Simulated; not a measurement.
# In6P4, PBE: a self-consistent calculation at fixed positions

Program: an electronic-structure code (development build), plane waves with its own PAW datasets. The cell is a known structure type with other elements put in, at an estimated volume. It was generated, and needn't be a real material.

## Input

Lengths are in Å, energies in eV and positions fractional. Keys for the starting density, mixing and convergence are left out.

```yaml
crystal:
  lattice:
    - [6.503234, 0.0, 0.0]
    - [0.0, 6.503234, 0.0]
    - [0.0, 0.0, 6.503234]
  atoms:
    - { symbol: In, position: [0.0, 0.5, 0.5] }
    - { symbol: In, position: [0.0, 0.5, 0.0] }
    - { symbol: In, position: [0.5, 0.0, 0.5] }
    - { symbol: In, position: [0.0, 0.0, 0.5] }
    - { symbol: In, position: [0.5, 0.0, 0.0] }
    - { symbol: In, position: [0.5, 0.5, 0.0] }
    - { symbol: P, position: [0.25, 0.25, 0.25] }
    - { symbol: P, position: [0.25, 0.75, 0.75] }
    - { symbol: P, position: [0.75, 0.75, 0.25] }
    - { symbol: P, position: [0.75, 0.25, 0.75] }
kpoints:
  mp_grid: { grid: [3, 3, 3], shift: [0.5, 0.5, 0.5] }
magnetization:
  spin_polarized: false
scf:
  occupations: { method: fermi_dirac }
  lower_state_search: "off"
hamiltonian:
  pseudopotentials: { kind: paw }
  xc: pbe
basis:
  ecutwfc: 420
```

## Result

- Free energy: -36608.1241 eV per cell, -3660.8124 eV per atom (its zero depends on the PAW datasets)
- Energy extrapolated to zero smearing: -36608.0650 eV per cell
- Valence electrons: 98
- k-points at the start of the run: 4
- Spin: not polarised

Electrons near each atom are the smooth valence density's integral over a sphere (radii in Å: In 1.40, P 1.39). The spheres may overlap, only waves up to 11 Å⁻¹ are summed, and the values aren't ionic charges.

| Atom | Electrons |
|---|---|
| In 1 | 11.40 |
| In 2 | 11.40 |
| In 3 | 11.40 |
| In 4 | 11.40 |
| In 5 | 11.40 |
| In 6 | 11.40 |
| P 7 | 4.32 |
| P 8 | 4.32 |
| P 9 | 4.32 |
| P 10 | 4.32 |

Long-wave Fourier components of the smooth valence density, as its integral over the cell times exp(-iG·r), in electrons:

| h k l | d, Å | Re | Im |
|---|---|---|---|
| 0 1 1 | 4.598 | -19.7 | 0.00 |
| 0 1 -1 | 4.598 | -19.7 | 0.00 |
| 1 0 1 | 4.598 | -19.7 | 0.00 |
| 1 0 -1 | 4.598 | -19.7 | 0.00 |
| 1 1 0 | 4.598 | -19.7 | 0.00 |
| 1 -1 0 | 4.598 | -19.7 | 0.00 |
| 1 1 1 | 3.755 | 0.00 | 10.7 |
| 1 1 -1 | 3.755 | 0.00 | -10.7 |
| 1 -1 1 | 3.755 | 0.00 | -10.7 |
| 1 -1 -1 | 3.755 | 0.00 | 10.7 |
| 0 0 2 | 3.252 | 40.1 | 0.00 |
| 0 2 0 | 3.252 | 40.1 | 0.00 |
| 2 0 0 | 3.252 | 40.1 | 0.00 |
| 1 1 2 | 2.655 | -13.4 | 0.00 |

This state isn't known to be the ground state.
